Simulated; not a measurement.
# C2H4, PBE: a self-consistent calculation at fixed positions

Program: an electronic-structure code (development build), plane waves with its own PAW datasets. The system is an isolated atom, molecule or cluster in a periodic box.

## Input

Lengths are in Å, energies in eV and positions fractional. Keys for the starting density, mixing and convergence are left out.

```yaml
crystal:
  lattice:
    - [8.506361, 0.0, 0.0]
    - [0.0, 9.92257, 0.0]
    - [0.0, 0.0, 9.091332]
  atoms:
    - { symbol: C, position: [0.522287931, 0.431168243, 0.521632064] }
    - { symbol: C, position: [0.503889674, 0.555307451, 0.479694101] }
    - { symbol: H, position: [0.444249611, 0.36174834, 0.459988216] }
    - { symbol: H, position: [0.578024819, 0.393557604, 0.605176334] }
    - { symbol: H, position: [0.550937283, 0.63825166, 0.537951655] }
    - { symbol: H, position: [0.421975181, 0.578666114, 0.394823666] }
kpoints:
  mp_grid: { grid: [1, 1, 1], shift: [0.0, 0.0, 0.0] }
magnetization:
  spin_polarized: false
scf:
  occupations: { method: fermi_dirac }
  lower_state_search: "off"
hamiltonian:
  pseudopotentials: { kind: paw }
  xc: pbe
basis:
  ecutwfc: 420
```

## Result

- Free energy: -564.8506 eV per cell, -94.1418 eV per atom (its zero depends on the PAW datasets)
- Energy extrapolated to zero smearing: -564.8506 eV per cell
- Valence electrons: 12
- k-points at the start of the run: 1
- Spin: not polarised

Electrons near each atom are the smooth valence density's integral over a sphere (radii in Å: C 1.06, H 0.66). The spheres may overlap, only waves up to 11 Å⁻¹ are summed, and the values aren't ionic charges.

| Atom | Electrons |
|---|---|
| C 1 | 4.75 |
| C 2 | 4.70 |
| H 3 | 0.85 |
| H 4 | 1.03 |
| H 5 | 0.91 |
| H 6 | 0.90 |

Long-wave Fourier components of the smooth valence density, as its integral over the cell times exp(-iG·r), in electrons:

| h k l | d, Å | Re | Im |
|---|---|---|---|
| 0 1 0 | 9.923 | -9.91 | -0.44 |
| 0 0 1 | 9.091 | -10.8 | 0.00 |
| 1 0 0 | 8.506 | -10.9 | 0.60 |
| 0 1 1 | 6.703 | 9.58 | 0.44 |
| 0 1 -1 | 6.703 | 8.35 | 0.34 |
| 1 1 0 | 6.458 | 9.20 | -0.11 |
| 1 -1 0 | 6.458 | 8.81 | -0.87 |
| 1 0 1 | 6.211 | 9.25 | -0.56 |
| 1 0 -1 | 6.211 | 10.5 | -0.56 |
| 1 1 1 | 5.265 | -8.34 | 0.15 |
| 1 1 -1 | 5.265 | -8.22 | 0.11 |
| 1 -1 1 | 5.265 | -7.06 | 0.69 |
| 1 -1 -1 | 5.265 | -9.07 | 0.91 |
| 0 2 0 | 4.961 | 5.15 | 0.51 |

This state isn't known to be the ground state.
